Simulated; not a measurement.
# Cl3RbCa, a composed functional: a self-consistent calculation at fixed positions

Program: an electronic-structure code (development build), plane waves with its own PAW datasets. The cell is a known structure type with other elements put in, then strained and with its atoms displaced. It was generated, and needn't be a real material.

## Input

Lengths are in Å, energies in eV and positions fractional. Keys for the starting density, mixing and convergence are left out.

```yaml
crystal:
  lattice:
    - [5.177203, -0.068626, -0.025302]
    - [-0.068626, 5.127673, 0.032188]
    - [-0.025302, 0.032188, 5.261814]
  atoms:
    - { symbol: Cl, position: [0.030859, 0.456459, 0.490586] }
    - { symbol: Cl, position: [0.487867, 0.041525, 0.49952] }
    - { symbol: Cl, position: [0.496459, 0.48976, 0.975199] }
    - { symbol: Rb, position: [0.010121, 0.037015, 0.01185] }
    - { symbol: Ca, position: [0.513189, 0.498151, 0.509903] }
kpoints:
  mp_grid: { grid: [2, 3, 2], shift: [0, 0, 0] }
magnetization:
  spin_polarized: false
scf:
  occupations: { method: fermi_dirac }
hamiltonian:
  pseudopotentials: { kind: paw }
  xc: { preset: r2scan0, exx: 0.218 }
basis:
  ecutwfc: 500
```

## Result

The hybrid ran on the mesh above. Its free energy and density were then corrected to a 4×4×4 mesh, by adding the change that an r2SCAN run showed between the two meshes.

- Free energy: -8361.5611 eV per cell, -1672.3122 eV per atom (its zero depends on the PAW datasets)
- Valence electrons: 40
- k-points at the start of the run: 8
- Spin: not polarised

Electrons near each atom are the smooth valence density's integral over a sphere (radii in Å: Cl 1.28, Rb 1.40, Ca 1.40). The spheres may overlap, only waves up to 11 Å⁻¹ are summed, and the values aren't ionic charges.

| Atom | Electrons |
|---|---|
| Cl 1 | 6.32 |
| Cl 2 | 6.34 |
| Cl 3 | 6.31 |
| Rb 4 | 7.44 |
| Ca 5 | 8.70 |

Long-wave Fourier components of the smooth valence density, as its integral over the cell times exp(-iG·r), in electrons:

| h k l | d, Å | Re | Im |
|---|---|---|---|
| 0 0 1 | 5.261 | -6.97 | 0.54 |
| 1 0 0 | 5.176 | -6.94 | -1.46 |
| 0 1 0 | 5.126 | -6.98 | -5.00 |
| 1 0 -1 | 3.707 | 7.34 | 2.04 |
| 0 1 1 | 3.694 | 6.91 | -0.25 |
| 1 -1 0 | 3.691 | 7.77 | 0.61 |
| 1 0 1 | 3.672 | 7.11 | -1.50 |
| 0 1 -1 | 3.649 | 7.10 | 2.25 |
| 1 1 0 | 3.595 | 6.88 | -1.06 |
| 1 -1 -1 | 3.044 | 8.60 | -0.15 |
| 1 -1 1 | 3.000 | 8.77 | 1.49 |
| 1 1 1 | 2.971 | 8.65 | -0.08 |
| 1 1 -1 | 2.965 | 8.85 | -1.74 |
| 0 0 2 | 2.631 | 16.8 | 0.13 |

This state isn't known to be the ground state.
